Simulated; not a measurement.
# As2Rh2La2, PBE: a self-consistent calculation at fixed positions

Program: an electronic-structure code (development build), plane waves with its own PAW datasets. The cell is strained, with displaced atoms. It was generated, and needn't be a real material.

## Input

Lengths are in Å, energies in eV and positions fractional. Keys for the starting density, mixing and convergence are left out.

```yaml
crystal:
  lattice:
    - [0.035303, 4.28143, 0.124893]
    - [4.23089, 0.035303, -0.009971]
    - [2.150899, 1.935397, -7.38546]
  atoms:
    - { symbol: As, position: [0.0747, 0.97801, 0.981286] }
    - { symbol: As, position: [0.786289, 0.218459, 0.459508] }
    - { symbol: Rh, position: [0.19731, 0.173066, 0.669934] }
    - { symbol: Rh, position: [0.913899, 0.437633, 0.161953] }
    - { symbol: La, position: [0.671703, 0.578013, 0.828627] }
    - { symbol: La, position: [0.299914, 0.831875, 0.326068] }
kpoints:
  mp_grid: { grid: [4, 5, 3], shift: [0.5, 0.5, 0.0] }
magnetization:
  spin_polarized: false
scf:
  occupations: { method: fermi_dirac }
  lower_state_search: "off"
hamiltonian:
  pseudopotentials: { kind: paw }
  xc: pbe
basis:
  ecutwfc: 420
```

## Result

- Free energy: -35024.0958 eV per cell, -5837.3493 eV per atom (its zero depends on the PAW datasets)
- Energy extrapolated to zero smearing: -35024.0387 eV per cell
- Valence electrons: 86
- k-points at the start of the run: 30
- Spin: not polarised

Electrons near each atom are the smooth valence density's integral over a sphere (radii in Å: As 1.40, Rh 1.40, La 1.40). The spheres may overlap, only waves up to 11 Å⁻¹ are summed, and the values aren't ionic charges.

| Atom | Electrons |
|---|---|
| As 1 | 14.46 |
| As 2 | 14.42 |
| Rh 3 | 16.35 |
| Rh 4 | 16.57 |
| La 5 | 8.22 |
| La 6 | 8.24 |

Long-wave Fourier components of the smooth valence density, as its integral over the cell times exp(-iG·r), in electrons:

| h k l | d, Å | Re | Im |
|---|---|---|---|
| 0 0 1 | 7.433 | 1.15 | -1.54 |
| 1 0 0 | 4.175 | 24.3 | 0.12 |
| 0 1 1 | 4.075 | 1.18 | 23.9 |
| 0 1 0 | 4.063 | 5.74 | -18.5 |
| 1 0 1 | 4.046 | 21.6 | -7.94 |
| 0 0 2 | 3.717 | 2.52 | -4.51 |
| 1 0 -1 | 3.336 | -0.11 | 2.88 |
| 0 1 2 | 3.226 | 2.10 | 3.24 |
| 0 1 -1 | 3.209 | -6.59 | 4.31 |
| 1 0 2 | 3.146 | -0.81 | -3.46 |
| 1 1 1 | 3.033 | -0.65 | -9.22 |
| 1 -1 0 | 2.982 | -1.46 | -7.78 |
| 1 1 0 | 2.846 | 8.21 | -25.5 |
| 1 -1 -1 | 2.812 | 6.43 | -36.1 |

This state isn't known to be the ground state.
